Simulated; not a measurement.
# Ni2LiGe, PBE: a self-consistent calculation at fixed positions

Program: an electronic-structure code (development build), plane waves with its own PAW datasets. The cell is a known structure type with other elements put in, then strained and with its atoms displaced. It was generated, and needn't be a real material.

## Input

Lengths are in Å, energies in eV and positions fractional. Keys for the starting density, mixing and convergence are left out.

```yaml
crystal:
  lattice:
    - [0.029029, 2.920952, 2.8517]
    - [2.842543, 0.008749, 2.871979]
    - [2.786776, 2.885464, 0.064517]
  atoms:
    - { symbol: Ni, position: [0.225816, 0.268212, 0.2524] }
    - { symbol: Ni, position: [0.751535, 0.746389, 0.766167] }
    - { symbol: Li, position: [0.500233, 0.526585, 0.470907] }
    - { symbol: Ge, position: [0.977639, 0.005819, 0.002675] }
kpoints:
  mp_grid: { grid: [6, 5, 6], shift: [0.5, 0.5, 0.0] }
magnetization:
  spin_polarized: false
scf:
  occupations: { method: fermi_dirac }
  lower_state_search: "off"
hamiltonian:
  pseudopotentials: { kind: paw }
  xc: pbe
basis:
  ecutwfc: 420
```

## Result

- Free energy: -16180.4920 eV per cell, -4045.1230 eV per atom (its zero depends on the PAW datasets)
- Energy extrapolated to zero smearing: -16180.4505 eV per cell
- Valence electrons: 53
- k-points at the start of the run: 90
- Spin: not polarised

Electrons near each atom are the smooth valence density's integral over a sphere (radii in Å: Ni 1.38, Li 1.40, Ge 1.40). The spheres may overlap, only waves up to 11 Å⁻¹ are summed, and the values aren't ionic charges.

| Atom | Electrons |
|---|---|
| Ni 1 | 17.73 |
| Ni 2 | 17.74 |
| Li 3 | 3.43 |
| Ge 4 | 13.29 |

Long-wave Fourier components of the smooth valence density, as the integral over the cell of the density times exp(-iG·r), in electrons:

| h k l | d, Å | Re | Im |
|---|---|---|---|
| 1 1 1 | 3.321 | 6.55 | 0.91 |
| 0 1 0 | 3.308 | 6.22 | 0.06 |
| 1 0 0 | 3.274 | 10.3 | 1.59 |
| 0 0 1 | 3.221 | 9.30 | -0.61 |
| 1 0 1 | 2.898 | -15.3 | 1.19 |
| 1 1 0 | 2.828 | -15.3 | -0.01 |
| 0 1 1 | 2.799 | -15.1 | 2.28 |
| 2 1 1 | 2.040 | 29.8 | 2.49 |
| 1 -1 0 | 2.023 | 29.4 | 3.98 |
| 1 2 1 | 2.020 | 29.8 | -1.52 |
| 0 1 -1 | 2.009 | 29.5 | -0.39 |
| 1 1 2 | 2.004 | 29.5 | -1.11 |
| 1 0 -1 | 1.960 | 28.9 | 3.51 |
| 2 1 2 | 1.746 | 8.29 | 1.03 |

This state isn't known to be the ground state. Spin polarisation was switched off, and a magnetic state may lie much lower.
